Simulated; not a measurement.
# TmBr2O2H4, PBE: a self-consistent calculation at fixed positions

Program: an electronic-structure code (development build), plane waves with its own PAW datasets. The cell is a known structure type with other elements put in, at an estimated volume. It was generated, and needn't be a real material.

## Input

Lengths are in Å, energies in eV and positions fractional. Keys for the starting density, mixing and convergence are left out.

```yaml
crystal:
  lattice:
    - [3.950666, 4.571417, 0.0]
    - [3.950666, -4.571417, 0.0]
    - [0.607683, 0.0, -3.85418]
  atoms:
    - { symbol: Tm, position: [0.0, 0.0, 0.0] }
    - { symbol: Br, position: [0.2441, 0.2441, 0.4297] }
    - { symbol: Br, position: [0.7559, 0.7559, 0.5703] }
    - { symbol: O, position: [0.2363, 0.7637, 0.0] }
    - { symbol: O, position: [0.7637, 0.2363, 0.0] }
    - { symbol: H, position: [0.390414, 0.770499, 0.852232] }
    - { symbol: H, position: [0.229501, 0.609586, 0.147768] }
    - { symbol: H, position: [0.609586, 0.229501, 0.147768] }
    - { symbol: H, position: [0.770499, 0.390414, 0.852232] }
kpoints:
  mp_grid: { grid: [3, 3, 5], shift: [0.5, 0.5, 0.0] }
magnetization:
  spin_polarized: false
scf:
  occupations: { method: fermi_dirac, width: 0.0177 }
  lower_state_search: "off"
hamiltonian:
  pseudopotentials: { kind: paw }
  xc: pbe
basis:
  ecutwfc: 420
```

## Result

- Free energy: -19681.9727 eV per cell, -2186.8859 eV per atom (its zero depends on the PAW datasets)
- Energy extrapolated to zero smearing: -19681.9515 eV per cell
- Valence electrons: 53
- k-points at the start of the run: 16
- Spin: not polarised

Electrons near each atom are the smooth valence density's integral over a sphere (radii in Å: Tm 1.40, Br 1.40, O 0.95, H 0.66). The spheres may overlap, only waves up to 11 Å⁻¹ are summed, and the values aren't ionic charges.

| Atom | Electrons |
|---|---|
| Tm 1 | 21.20 |
| Br 2 | 6.19 |
| Br 3 | 6.19 |
| O 4 | 5.93 |
| O 5 | 5.93 |
| H 6 | 0.88 |
| H 7 | 0.88 |
| H 8 | 0.88 |
| H 9 | 0.88 |

Long-wave Fourier components of the smooth valence density, as its integral over the cell times exp(-iG·r), in electrons:

| h k l | d, Å | Re | Im |
|---|---|---|---|
| 0 1 0 | 5.936 | 20.8 | 0.00 |
| 1 0 0 | 5.936 | 20.8 | 0.00 |
| 1 -1 0 | 4.571 | 16.2 | 0.00 |
| 1 1 0 | 3.902 | 21.2 | 0.00 |
| 0 0 1 | 3.854 | 22.0 | 0.00 |
| 0 1 1 | 3.423 | 13.8 | 0.00 |
| 1 0 1 | 3.423 | 13.8 | 0.00 |
| 0 1 -1 | 3.071 | 19.2 | 0.00 |
| 1 0 -1 | 3.071 | 19.2 | 0.00 |
| 1 1 1 | 2.984 | 31.6 | 0.00 |
| 0 2 0 | 2.968 | 0.56 | 0.00 |
| 2 0 0 | 2.968 | 0.56 | 0.00 |
| 1 -1 1 | 2.947 | 1.05 | 0.00 |
| 1 -1 -1 | 2.947 | 1.05 | 0.00 |

This state isn't known to be the ground state.
